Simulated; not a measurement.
# Hg2Ag3I4S2, r2SCAN: a self-consistent calculation at fixed positions

Program: an electronic-structure code (development build), plane waves with its own PAW datasets. The cell is a crystal's, with a point defect. It was generated, and needn't be a real material.

## Input

Lengths are in Å, energies in eV and positions fractional. Keys for the starting density, mixing and convergence are left out.

```yaml
crystal:
  lattice:
    - [-0.003613, 7.423956, -0.002854]
    - [6.919911, -3.715326, 0.01368]
    - [-0.012573, 0.002714, -7.089441]
  atoms:
    - { symbol: Hg, position: [0.98177, 0.985527, 0.090823] }
    - { symbol: Hg, position: [0.988796, 0.977715, 0.564483] }
    - { symbol: Ag, position: [0.501737, 0.67717, 0.273915] }
    - { symbol: Ag, position: [0.54326, 0.342646, 0.711625] }
    - { symbol: Ag, position: [0.821956, 0.348233, 0.228581] }
    - { symbol: I, position: [0.444964, 0.287184, 0.29477] }
    - { symbol: I, position: [0.549459, 0.703298, 0.798441] }
    - { symbol: I, position: [0.151545, 0.699047, 0.253982] }
    - { symbol: I, position: [0.865227, 0.30889, 0.842228] }
    - { symbol: S, position: [0.757509, 0.955159, 0.353135] }
    - { symbol: S, position: [0.204243, 0.012998, 0.81475] }
kpoints:
  mp_grid: { grid: [3, 3, 3], shift: [0.5, 0.0, 0.0] }
magnetization:
  spin_polarized: false
scf:
  occupations: { method: fermi_dirac }
  lower_state_search: "off"
hamiltonian:
  pseudopotentials: { kind: paw }
  xc: r2scan
basis:
  ecutwfc: 500
```

## Result

- Free energy: -82392.4587 eV per cell, -7490.2235 eV per atom (its zero depends on the PAW datasets)
- Energy extrapolated to zero smearing: -82392.3420 eV per cell
- Valence electrons: 177
- k-points at the start of the run: 14
- Spin: not polarised

Electrons near each atom are the smooth valence density's integral over a sphere (radii in Å: Hg 1.40, Ag 1.40, I 1.40, S 1.32). The spheres may overlap, only waves up to 11 Å⁻¹ are summed, and the values aren't ionic charges.

| Atom | Electrons |
|---|---|
| Hg 1 | 18.54 |
| Hg 2 | 18.78 |
| Ag 3 | 18.18 |
| Ag 4 | 17.93 |
| Ag 5 | 18.02 |
| I 6 | 15.12 |
| I 7 | 15.05 |
| I 8 | 15.13 |
| I 9 | 15.09 |
| S 10 | 5.65 |
| S 11 | 5.29 |

Long-wave Fourier components of the smooth valence density, as its integral over the cell times exp(-iG·r), in electrons:

| h k l | d, Å | Re | Im |
|---|---|---|---|
| 0 0 1 | 7.089 | 1.48 | -22.0 |
| 0 1 0 | 6.918 | 0.31 | -7.83 |
| 1 -1 0 | 6.544 | 23.3 | -4.04 |
| 1 0 0 | 6.539 | 1.07 | 22.3 |
| 0 1 -1 | 4.960 | -16.9 | -7.47 |
| 0 1 1 | 4.942 | 10.9 | 3.15 |
| 1 -1 1 | 4.814 | -7.87 | 21.2 |
| 1 0 -1 | 4.809 | 20.2 | 13.4 |
| 1 0 1 | 4.804 | 0.62 | -2.36 |
| 1 -1 -1 | 4.803 | -16.5 | -6.04 |
| 1 -2 0 | 3.919 | 78.2 | -15.7 |
| 1 1 0 | 3.916 | 64.9 | -11.4 |
| 2 -1 0 | 3.712 | -27.2 | -9.44 |
| 0 0 2 | 3.545 | -62.2 | 0.48 |

This state isn't known to be the ground state.
